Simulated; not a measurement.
# Pb2I2F2, r2SCAN: a self-consistent calculation at fixed positions

Program: an electronic-structure code (development build), plane waves with its own PAW datasets. The cell is disordered. It was generated, and needn't be a real material.

## Input

Lengths are in Å, energies in eV and positions fractional. Keys for the starting density, mixing and convergence are left out.

```yaml
crystal:
  lattice:
    - [5.417642, -0.303743, -0.577266]
    - [0.562043, 6.117569, 1.105681]
    - [-0.575928, -0.754129, 4.831033]
  atoms:
    - { symbol: Pb, position: [0.119922, 0.252041, 0.128897] }
    - { symbol: Pb, position: [0.546978, 0.154506, 0.729509] }
    - { symbol: I, position: [0.215435, 0.619288, 0.65758] }
    - { symbol: I, position: [0.645121, 0.539018, 0.282426] }
    - { symbol: F, position: [0.514729, 0.958854, 0.225124] }
    - { symbol: F, position: [0.010627, 0.020327, 0.643363] }
kpoints:
  mp_grid: { grid: [4, 3, 4], shift: [0.0, 0.5, 0.0] }
magnetization:
  spin_polarized: false
scf:
  occupations: { method: fermi_dirac }
  lower_state_search: "off"
hamiltonian:
  pseudopotentials: { kind: paw }
  xc: r2scan
basis:
  ecutwfc: 500
```

## Result

- Free energy: -40517.2897 eV per cell, -6752.8816 eV per atom (its zero depends on the PAW datasets)
- Energy extrapolated to zero smearing: -40517.2746 eV per cell
- Valence electrons: 76
- k-points at the start of the run: 26
- Spin: not polarised

Electrons near each atom are the smooth valence density's integral over a sphere (radii in Å: Pb 1.40, I 1.40, F 0.96). The spheres may overlap, only waves up to 11 Å⁻¹ are summed, and the values aren't ionic charges.

| Atom | Electrons |
|---|---|
| Pb 1 | 11.76 |
| Pb 2 | 11.72 |
| I 3 | 15.06 |
| I 4 | 15.06 |
| F 5 | 6.64 |
| F 6 | 6.64 |

Long-wave Fourier components of the smooth valence density, as its integral over the cell times exp(-iG·r), in electrons:

| h k l | d, Å | Re | Im |
|---|---|---|---|
| 0 1 0 | 6.240 | -5.73 | -6.65 |
| 1 0 0 | 5.332 | -8.08 | -6.75 |
| 0 0 1 | 4.811 | -7.37 | -0.51 |
| 1 1 0 | 4.093 | 1.99 | -0.64 |
| 1 0 -1 | 4.021 | -12.2 | -6.63 |
| 1 -1 0 | 4.016 | -1.10 | 2.95 |
| 0 1 1 | 3.842 | 2.58 | -1.52 |
| 0 1 -1 | 3.780 | 4.62 | -17.6 |
| 1 1 -1 | 3.380 | 18.0 | -20.0 |
| 1 -1 -1 | 3.379 | 4.21 | 19.3 |
| 1 0 1 | 3.247 | 12.3 | 7.06 |
| 0 2 0 | 3.120 | 9.88 | -20.8 |
| 1 1 1 | 2.908 | -37.3 | 4.38 |
| 1 -1 1 | 2.853 | 1.86 | -11.3 |

This state isn't known to be the ground state.
